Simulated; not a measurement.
# InAg2Tb, HSE06: a self-consistent calculation at fixed positions

Program: an electronic-structure code (development build), plane waves with its own PAW datasets. The cell matches entry 1509652 of the Crystallography Open Database, at 0.977 times its volume per atom.

## Input

Lengths are in Å, energies in eV and positions fractional. Keys for the starting density, mixing and convergence are left out.

```yaml
crystal:
  lattice:
    - [0.0, 3.43996885, 3.43996885]
    - [3.43996885, 0.0, 3.43996885]
    - [3.43996885, 3.43996885, 0.0]
  atoms:
    - { symbol: In, position: [0.0, 0.0, 0.0] }
    - { symbol: Ag, position: [0.25, 0.25, 0.25] }
    - { symbol: Ag, position: [0.75, 0.75, 0.75] }
    - { symbol: Tb, position: [0.5, 0.5, 0.5], spin: 6.0 }
kpoints:
  mp_grid: { grid: [3, 3, 3], shift: [0, 0, 0] }
magnetization:
  spin_polarized: true
scf:
  occupations: { method: fermi_dirac }
hamiltonian:
  pseudopotentials: { kind: paw }
  xc: hse06
basis:
  ecutwfc: 420
```

## Result

The hybrid ran on the mesh above. Its free energy and density were then corrected to a 5×5×5 mesh, by adding the change that a PBE run showed between the two meshes.

- Free energy: -30736.4162 eV per cell, -7684.1041 eV per atom (its zero depends on the PAW datasets)
- Valence electrons: 70
- k-points at the start of the run: 4
- Spin: collinear
- Total spin moment of the cell: about 6.1 μB

Electrons near each atom are the smooth valence density's integral over a sphere (radii in Å: In 1.40, Ag 1.40, Tb 1.40). The spheres may overlap, only waves up to 11 Å⁻¹ are summed, and the values aren't ionic charges. The spin moments are the program's own, from other spheres that don't overlap.

| Atom | Electrons | Spin moment, μB |
|---|---|---|
| In 1 | 11.52 | 0.01 |
| Ag 2 | 18.20 | 0.02 |
| Ag 3 | 18.20 | 0.02 |
| Tb 4 | 16.72 | 6.14 |

Long-wave Fourier components of the smooth valence density, as its integral over the cell times exp(-iG·r), in electrons:

| h k l | d, Å | Re | Im |
|---|---|---|---|
| 1 1 1 | 3.972 | -4.43 | 0.00 |
| 0 0 1 | 3.972 | -4.43 | 0.00 |
| 0 1 0 | 3.972 | -4.43 | 0.00 |
| 1 0 0 | 3.972 | -4.43 | 0.00 |
| 0 1 1 | 3.440 | -6.61 | 0.00 |
| 1 0 1 | 3.440 | -6.61 | 0.00 |
| 1 1 0 | 3.440 | -6.61 | 0.00 |
| 0 1 -1 | 2.432 | 36.6 | 0.00 |
| 1 0 -1 | 2.432 | 36.6 | 0.00 |
| 1 1 2 | 2.432 | 36.6 | 0.00 |
| 1 2 1 | 2.432 | 36.6 | 0.00 |
| 1 -1 0 | 2.432 | 36.6 | 0.00 |
| 2 1 1 | 2.432 | 36.6 | 0.00 |
| 1 -1 1 | 2.074 | -2.99 | 0.00 |

This state isn't known to be the ground state. A hybrid can settle in a wrong state on a partly filled d or f shell, so these values are doubtful.
